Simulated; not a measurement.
# Ir4Sb4Se4, r2SCAN: a self-consistent calculation at fixed positions

Program: an electronic-structure code (development build), plane waves with its own PAW datasets. The cell is a known structure type with other elements put in, at an estimated volume. It was generated, and needn't be a real material.

## Input

Lengths are in Å, energies in eV and positions fractional. Keys for the starting density, mixing and convergence are left out.

```yaml
crystal:
  lattice:
    - [6.069517, 0.0, 0.0]
    - [0.0, 6.069517, 0.0]
    - [0.0, 0.0, 6.069517]
  atoms:
    - { symbol: Ir, position: [0.976, 0.976, 0.976] }
    - { symbol: Ir, position: [0.524, 0.024, 0.476] }
    - { symbol: Ir, position: [0.476, 0.524, 0.024] }
    - { symbol: Ir, position: [0.024, 0.476, 0.524] }
    - { symbol: Sb, position: [0.375, 0.125, 0.875] }
    - { symbol: Sb, position: [0.125, 0.875, 0.375] }
    - { symbol: Sb, position: [0.875, 0.375, 0.125] }
    - { symbol: Sb, position: [0.625, 0.625, 0.625] }
    - { symbol: Se, position: [0.39, 0.39, 0.39] }
    - { symbol: Se, position: [0.11, 0.61, 0.89] }
    - { symbol: Se, position: [0.89, 0.11, 0.61] }
    - { symbol: Se, position: [0.61, 0.89, 0.11] }
kpoints:
  mp_grid: { grid: [3, 3, 3], shift: [0.0, 0.0, 0.0] }
magnetization:
  spin_polarized: false
scf:
  occupations: { method: fermi_dirac }
  lower_state_search: "off"
hamiltonian:
  pseudopotentials: { kind: paw }
  xc: r2scan
basis:
  ecutwfc: 500
```

## Result

- Free energy: -95708.4997 eV per cell, -7975.7083 eV per atom (its zero depends on the PAW datasets)
- Energy extrapolated to zero smearing: -95708.4992 eV per cell
- Valence electrons: 192
- k-points at the start of the run: 4
- Spin: not polarised

Electrons near each atom are the smooth valence density's integral over a sphere (radii in Å: Ir 1.40, Sb 1.40, Se 1.40). The spheres may overlap, only waves up to 11 Å⁻¹ are summed, and the values aren't ionic charges.

| Atom | Electrons |
|---|---|
| Ir 1 | 16.33 |
| Ir 2 | 16.33 |
| Ir 3 | 16.33 |
| Ir 4 | 16.33 |
| Sb 5 | 13.32 |
| Sb 6 | 13.32 |
| Sb 7 | 13.32 |
| Sb 8 | 13.32 |
| Se 9 | 15.55 |
| Se 10 | 15.55 |
| Se 11 | 15.55 |
| Se 12 | 15.55 |

Long-wave Fourier components of the smooth valence density, as its integral over the cell times exp(-iG·r), in electrons:

| h k l | d, Å | Re | Im |
|---|---|---|---|
| 0 1 1 | 4.292 | 0.00 | 10.7 |
| 0 1 -1 | 4.292 | 0.00 | 10.7 |
| 1 0 1 | 4.292 | 0.00 | 10.7 |
| 1 0 -1 | 4.292 | 0.00 | -10.7 |
| 1 1 0 | 4.292 | 0.00 | 10.7 |
| 1 -1 0 | 4.292 | 0.00 | 10.7 |
| 1 1 1 | 3.504 | 8.50 | -1.91 |
| 1 1 -1 | 3.504 | 8.50 | 1.91 |
| 1 -1 1 | 3.504 | 8.50 | 1.91 |
| 1 -1 -1 | 3.504 | 8.50 | -1.91 |
| 0 0 2 | 3.035 | 47.0 | 0.00 |
| 0 2 0 | 3.035 | 47.0 | 0.00 |
| 2 0 0 | 3.035 | 47.0 | 0.00 |
| 0 1 2 | 2.714 | 0.00 | 2.70 |

This state isn't known to be the ground state.
